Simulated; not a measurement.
# Na2N4P2, r2SCAN: a self-consistent calculation at fixed positions

Program: an electronic-structure code (development build), plane waves with its own PAW datasets. The cell matches entry 1537232 of the Crystallography Open Database, at 1.016 times its volume per atom.

## Input

Lengths are in Å, energies in eV and positions fractional. Keys for the starting density, mixing and convergence are left out.

```yaml
crystal:
  lattice:
    - [-2.499531, 2.499531, 3.506914]
    - [2.499531, -2.499531, 3.506914]
    - [2.499531, 2.499531, -3.506914]
  atoms:
    - { symbol: Na, position: [0.5, 0.5, 0.0] }
    - { symbol: Na, position: [0.25, 0.75, 0.5] }
    - { symbol: "N", position: [0.375, 0.2489, 0.3739] }
    - { symbol: "N", position: [0.7511, 0.125, 0.1261] }
    - { symbol: "N", position: [0.875, 0.0011, 0.6261] }
    - { symbol: "N", position: [0.9989, 0.625, 0.8739] }
    - { symbol: P, position: [0.0, 0.0, 0.0] }
    - { symbol: P, position: [0.75, 0.25, 0.5] }
kpoints:
  mp_grid: { grid: [5, 5, 5], shift: [0.5, 0.5, 0.5] }
magnetization:
  spin_polarized: false
scf:
  occupations: { method: fermi_dirac }
  lower_state_search: "off"
hamiltonian:
  pseudopotentials: { kind: paw }
  xc: r2scan
basis:
  ecutwfc: 500
```

## Result

- Free energy: -6041.2202 eV per cell, -755.1525 eV per atom (its zero depends on the PAW datasets)
- Energy extrapolated to zero smearing: -6041.2202 eV per cell
- Valence electrons: 48
- k-points at the start of the run: 18
- Spin: not polarised

Electrons near each atom are the smooth valence density's integral over a sphere (radii in Å: Na 1.40, N 1.02, P 1.39). The spheres may overlap, only waves up to 11 Å⁻¹ are summed, and the values aren't ionic charges.

| Atom | Electrons |
|---|---|
| Na 1 | 8.44 |
| Na 2 | 8.44 |
| N 3 | 5.36 |
| N 4 | 5.36 |
| N 5 | 5.36 |
| N 6 | 5.36 |
| P 7 | 7.57 |
| P 8 | 7.57 |

Long-wave Fourier components of the smooth valence density, as its integral over the cell times exp(-iG·r), in electrons:

| h k l | d, Å | Re | Im |
|---|---|---|---|
| 0 1 0 | 4.071 | -0.63 | 0.63 |
| 0 1 -1 | 4.071 | -0.63 | -0.63 |
| 1 0 0 | 4.071 | -0.63 | -0.63 |
| 1 0 -1 | 4.071 | -0.63 | 0.63 |
| 1 -1 1 | 2.499 | 8.18 | 0.00 |
| 1 -1 -1 | 2.499 | 8.18 | 0.00 |
| 0 2 -1 | 2.490 | 14.0 | -8.44 |
| 1 1 0 | 2.490 | 14.0 | 8.44 |
| 1 1 -2 | 2.490 | 14.0 | 8.44 |
| 2 0 -1 | 2.490 | 14.0 | -8.44 |
| 2 -1 0 | 2.130 | -10.9 | 4.11 |
| 2 -1 -1 | 2.130 | -4.11 | -10.9 |
| 0 1 1 | 2.130 | -10.9 | -4.11 |
| 0 1 -2 | 2.130 | -4.11 | 10.9 |

This state isn't known to be the ground state.
